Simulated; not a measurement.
# Cl2N2Ti2, a composed functional: a self-consistent calculation at fixed positions

Program: an electronic-structure code (development build), plane waves with its own PAW datasets. The cell is a known structure type with other elements put in, at an estimated volume. It was generated, and needn't be a real material.

## Input

Lengths are in Å, energies in eV and positions fractional. Keys for the starting density, mixing and convergence are left out.

```yaml
crystal:
  lattice:
    - [1.775537, 3.075318, 0.0]
    - [-1.775537, 3.075318, 0.0]
    - [0.0, -2.050212, 9.088804]
  atoms:
    - { symbol: Cl, position: [0.3868, 0.3868, 0.1604] }
    - { symbol: Cl, position: [0.6132, 0.6132, 0.8396] }
    - { symbol: "N", position: [0.2039, 0.2039, 0.6117] }
    - { symbol: "N", position: [0.7961, 0.7961, 0.3883] }
    - { symbol: Ti, position: [0.1194, 0.1194, 0.3582], spin: 1.0 }
    - { symbol: Ti, position: [0.8806, 0.8806, 0.6418], spin: 1.0 }
kpoints:
  mp_grid: { grid: [4, 4, 1], shift: [0, 0, 0] }
magnetization:
  spin_polarized: true
scf:
  occupations: { method: fermi_dirac }
hamiltonian:
  pseudopotentials: { kind: paw }
  xc: { exchange: pbesol, correlation: pbesol, exx: { coeff: 0.219 } }
basis:
  ecutwfc: 420
```

## Result

The hybrid ran on the mesh above. Its free energy and density were then corrected to a 6×6×2 mesh, by adding the change that a PBEsol run showed between the two meshes.

- Free energy: -7860.6952 eV per cell, -1310.1159 eV per atom (its zero depends on the PAW datasets)
- Valence electrons: 48
- k-points at the start of the run: 7
- Spin: collinear, with every site's spin moment under 0.01 μB

Electrons near each atom are the smooth valence density's integral over a sphere (radii in Å: Cl 1.28, N 1.02, Ti 1.40). The spheres may overlap, only waves up to 11 Å⁻¹ are summed, and the values aren't ionic charges.

| Atom | Electrons |
|---|---|
| Cl 1 | 6.18 |
| Cl 2 | 6.18 |
| N 3 | 4.87 |
| N 4 | 4.87 |
| Ti 5 | 10.92 |
| Ti 6 | 10.92 |

Long-wave Fourier components of the smooth valence density, as the integral over the cell of the density times exp(-iG·r), in electrons:

| h k l | d, Å | Re | Im |
|---|---|---|---|
| 0 0 1 | 9.089 | -14.3 | 0.00 |
| 0 0 2 | 4.544 | -6.82 | 0.00 |
| 1 1 -1 | 3.056 | 7.15 | 0.00 |
| 0 1 0 | 3.056 | 7.14 | 0.00 |
| 1 0 0 | 3.056 | 7.14 | 0.00 |
| 0 0 3 | 3.030 | 9.26 | 0.00 |
| 1 1 0 | 3.000 | -3.83 | 0.00 |
| 0 1 -1 | 3.000 | -3.83 | 0.00 |
| 1 0 -1 | 3.000 | -3.83 | 0.00 |
| 0 1 1 | 2.803 | -16.7 | 0.00 |
| 1 0 1 | 2.803 | -16.7 | 0.00 |
| 1 1 -2 | 2.803 | -16.7 | 0.00 |
| 0 1 -2 | 2.679 | 1.04 | 0.00 |
| 1 0 -2 | 2.679 | 1.04 | 0.00 |

This state isn't known to be the ground state. A hybrid can settle in a wrong state on a partly filled d or f shell, so these values are doubtful.
